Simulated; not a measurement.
# H6P2Tl2, r2SCAN: a self-consistent calculation at fixed positions

Program: an electronic-structure code (development build), plane waves with its own PAW datasets. The cell is a known structure type with other elements put in, at an estimated volume. It was generated, and needn't be a real material.

## Input

Lengths are in Å, energies in eV and positions fractional. Keys for the starting density, mixing and convergence are left out.

```yaml
crystal:
  lattice:
    - [0.0, 5.895055, 0.0]
    - [3.392308, -2.947528, 3.85719]
    - [3.392308, 2.947528, -3.85719]
  atoms:
    - { symbol: H, position: [0.5, 0.3051, 0.3051] }
    - { symbol: H, position: [0.5, 0.6949, 0.6949] }
    - { symbol: P, position: [0.3372, 0.3372, 0.6628] }
    - { symbol: P, position: [0.6628, 0.6628, 0.3372] }
    - { symbol: Tl, position: [0.0, 0.7351, 0.7351] }
    - { symbol: Tl, position: [0.0, 0.2649, 0.2649] }
    - { symbol: H, position: [0.4647, 0.222, 0.778] }
    - { symbol: H, position: [0.9793, 0.222, 0.778] }
    - { symbol: H, position: [0.5353, 0.778, 0.222] }
    - { symbol: H, position: [0.0207, 0.778, 0.222] }
kpoints:
  mp_grid: { grid: [4, 4, 4], shift: [0.0, 0.5, 0.5] }
magnetization:
  spin_polarized: false
scf:
  occupations: { method: fermi_dirac }
  lower_state_search: "off"
hamiltonian:
  pseudopotentials: { kind: paw }
  xc: r2scan
basis:
  ecutwfc: 500
```

## Result

- Free energy: -24523.7366 eV per cell, -2452.3737 eV per atom (its zero depends on the PAW datasets)
- Energy extrapolated to zero smearing: -24523.6822 eV per cell
- Valence electrons: 42
- k-points at the start of the run: 17
- Spin: not polarised

Electrons near each atom are the smooth valence density's integral over a sphere (radii in Å: H 0.66, P 1.39, Tl 1.40). The spheres may overlap, only waves up to 11 Å⁻¹ are summed, and the values aren't ionic charges.

| Atom | Electrons |
|---|---|
| H 1 | 0.55 |
| H 2 | 0.55 |
| P 3 | 4.56 |
| P 4 | 4.56 |
| Tl 5 | 11.20 |
| Tl 6 | 11.20 |
| H 7 | 0.58 |
| H 8 | 0.58 |
| H 9 | 0.58 |
| H 10 | 0.58 |

Long-wave Fourier components of the smooth valence density, as its integral over the cell times exp(-iG·r), in electrons:

| h k l | d, Å | Re | Im |
|---|---|---|---|
| 0 0 1 | 5.095 | -5.42 | 0.00 |
| 0 1 0 | 5.095 | -5.42 | 0.00 |
| 1 0 0 | 4.684 | 14.4 | 0.00 |
| 1 -1 1 | 4.684 | 14.4 | 0.00 |
| 1 0 1 | 4.450 | 5.04 | 0.00 |
| 1 -1 0 | 4.450 | 5.04 | 0.00 |
| 0 1 -1 | 3.857 | 13.4 | 0.00 |
| 0 1 1 | 3.392 | -9.23 | 0.00 |
| 2 -1 1 | 2.947 | 15.7 | 0.00 |
| 1 0 -1 | 2.915 | -2.48 | 0.00 |
| 1 1 0 | 2.915 | -2.48 | 0.00 |
| 1 -2 1 | 2.915 | -2.48 | 0.00 |
| 1 -1 2 | 2.915 | -2.48 | 0.00 |
| 1 0 2 | 2.748 | -12.8 | 0.00 |

This state isn't known to be the ground state.
